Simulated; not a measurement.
# GdC2, a composed functional: a self-consistent calculation at fixed positions

Program: an electronic-structure code (development build), plane waves with its own PAW datasets. The cell is a known structure type with other elements put in, then strained and with its atoms displaced. It was generated, and needn't be a real material.

## Input

Lengths are in Å, energies in eV and positions fractional. Keys for the starting density, mixing and convergence are left out.

```yaml
crystal:
  lattice:
    - [-0.015658, 3.740642, -0.01019]
    - [3.705649, -0.015658, 0.014326]
    - [1.832941, 1.871066, -3.103615]
  atoms:
    - { symbol: Gd, position: [0.02998, 0.036425, 0.939305] }
    - { symbol: C, position: [0.394994, 0.398018, 0.214963] }
    - { symbol: C, position: [0.617105, 0.612405, 0.784278] }
kpoints:
  mp_grid: { grid: [6, 6, 6], shift: [0.0, 0.5, 0.0] }
magnetization:
  spin_polarized: false
scf:
  occupations: { method: fermi_dirac, width: 0.0427 }
  lower_state_search: "off"
hamiltonian:
  pseudopotentials: { kind: paw }
  xc: { exchange: { rpbe: 0.28, rpw86: 0.72 }, correlation: pbe }
basis:
  ecutwfc: 420
```

## Result

- Free energy: -9881.9892 eV per cell, -3293.9964 eV per atom (its zero depends on the PAW datasets)
- Energy extrapolated to zero smearing: -9881.9493 eV per cell
- Valence electrons: 26
- k-points at the start of the run: 108
- Spin: not polarised

Electrons near each atom are the smooth valence density's integral over a sphere (radii in Å: Gd 1.40, C 1.06). The spheres may overlap, only waves up to 11 Å⁻¹ are summed, and the values aren't ionic charges.

| Atom | Electrons |
|---|---|
| Gd 1 | 15.92 |
| C 2 | 4.18 |
| C 3 | 4.13 |

Long-wave Fourier components of the smooth valence density, as the integral over the cell of the density times exp(-iG·r), in electrons:

| h k l | d, Å | Re | Im |
|---|---|---|---|
| 1 0 1 | 3.212 | 6.89 | 2.29 |
| 1 0 0 | 3.197 | 7.02 | -1.93 |
| 0 1 0 | 3.193 | 6.85 | -2.39 |
| 0 1 1 | 3.171 | 7.00 | 1.80 |
| 0 0 1 | 3.106 | 10.9 | 4.02 |
| 1 -1 0 | 2.644 | 13.5 | 0.36 |
| 1 1 1 | 2.622 | 13.4 | -0.62 |
| 1 -1 1 | 2.022 | 6.66 | 2.72 |
| 1 1 0 | 2.005 | 6.48 | -2.69 |
| 1 -1 -1 | 2.004 | 6.65 | -2.19 |
| 1 1 2 | 2.002 | 6.72 | 2.18 |
| 2 0 1 | 1.870 | 7.96 | -0.13 |
| 0 2 1 | 1.853 | 7.80 | -0.57 |
| 1 0 2 | 1.816 | 5.41 | 2.98 |

A later search on this cell and these settings reached a state 19 meV per atom lower, so the state above isn't the ground state. Spin polarisation was switched off, and a magnetic state may lie much lower.
